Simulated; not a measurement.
# CuO2Cr, a composed functional: a self-consistent calculation at fixed positions

Program: an electronic-structure code (development build), plane waves with its own PAW datasets. The cell matches entry 8104066 of the Crystallography Open Database, at 1.007 times its volume per atom.

## Input

Lengths are in Å, energies in eV and positions fractional. Keys for the starting density, mixing and convergence are left out.

```yaml
crystal:
  lattice:
    - [1.49003095, 0.86027313, 5.71277084]
    - [-1.49003095, 0.86027313, 5.71277084]
    - [0.0, -1.72053624, 5.71277084]
  atoms:
    - { symbol: Cu, position: [0.0, 0.0, 0.0], spin: 1.0 }
    - { symbol: O, position: [0.10792, 0.10792, 0.10792] }
    - { symbol: O, position: [0.89208, 0.89208, 0.89208] }
    - { symbol: Cr, position: [0.5, 0.5, 0.5], spin: -3.0 }
kpoints:
  mp_grid: { grid: [4, 4, 4], shift: [0, 0, 0] }
magnetization:
  spin_polarized: true
scf:
  occupations: { method: fermi_dirac }
hamiltonian:
  pseudopotentials: { kind: paw }
  xc: { preset: r2scan0, exx: 0.274 }
basis:
  ecutwfc: 500
```

## Result

The hybrid ran on the mesh above. Its free energy and density were then corrected to a 7×7×7 mesh, by adding the change that an r2SCAN run showed between the two meshes.

- Free energy: -11148.4820 eV per cell, -2787.1205 eV per atom (its zero depends on the PAW datasets)
- Valence electrons: 45
- k-points at the start of the run: 13
- Spin: collinear
- Total spin moment of the cell: about -3.0 μB

Electrons near each atom are the smooth valence density's integral over a sphere (radii in Å: Cu 1.40, O 0.95, Cr 1.40). The spheres may overlap, only waves up to 11 Å⁻¹ are summed, and the values aren't ionic charges. The spin moments are the program's own, from other spheres that don't overlap.

| Atom | Electrons | Spin moment, μB |
|---|---|---|
| Cu 1 | 18.95 | 0.00 |
| O 2 | 5.84 | -0.01 |
| O 3 | 5.84 | -0.01 |
| Cr 4 | 13.96 | -2.51 |

Long-wave Fourier components of the smooth valence density, as its integral over the cell times exp(-iG·r), in electrons:

| h k l | d, Å | Re | Im |
|---|---|---|---|
| 1 1 1 | 5.713 | 0.31 | 0.00 |
| 2 2 2 | 2.856 | 18.0 | 0.00 |
| 0 1 0 | 2.552 | 11.4 | 0.00 |
| 1 0 0 | 2.552 | 11.4 | 0.00 |
| 0 0 1 | 2.552 | 11.4 | 0.00 |
| 1 1 0 | 2.471 | 22.9 | 0.00 |
| 0 1 1 | 2.471 | 22.9 | 0.00 |
| 1 0 1 | 2.471 | 22.9 | 0.00 |
| 1 2 1 | 2.211 | 13.4 | 0.00 |
| 2 1 1 | 2.211 | 13.4 | 0.00 |
| 1 1 2 | 2.211 | 13.4 | 0.00 |
| 2 2 1 | 2.062 | -1.22 | 0.00 |
| 1 2 2 | 2.062 | -1.22 | 0.00 |
| 2 1 2 | 2.062 | -1.22 | 0.00 |

This state isn't known to be the ground state. A hybrid can settle in a wrong state on a partly filled d or f shell, so these values are doubtful.
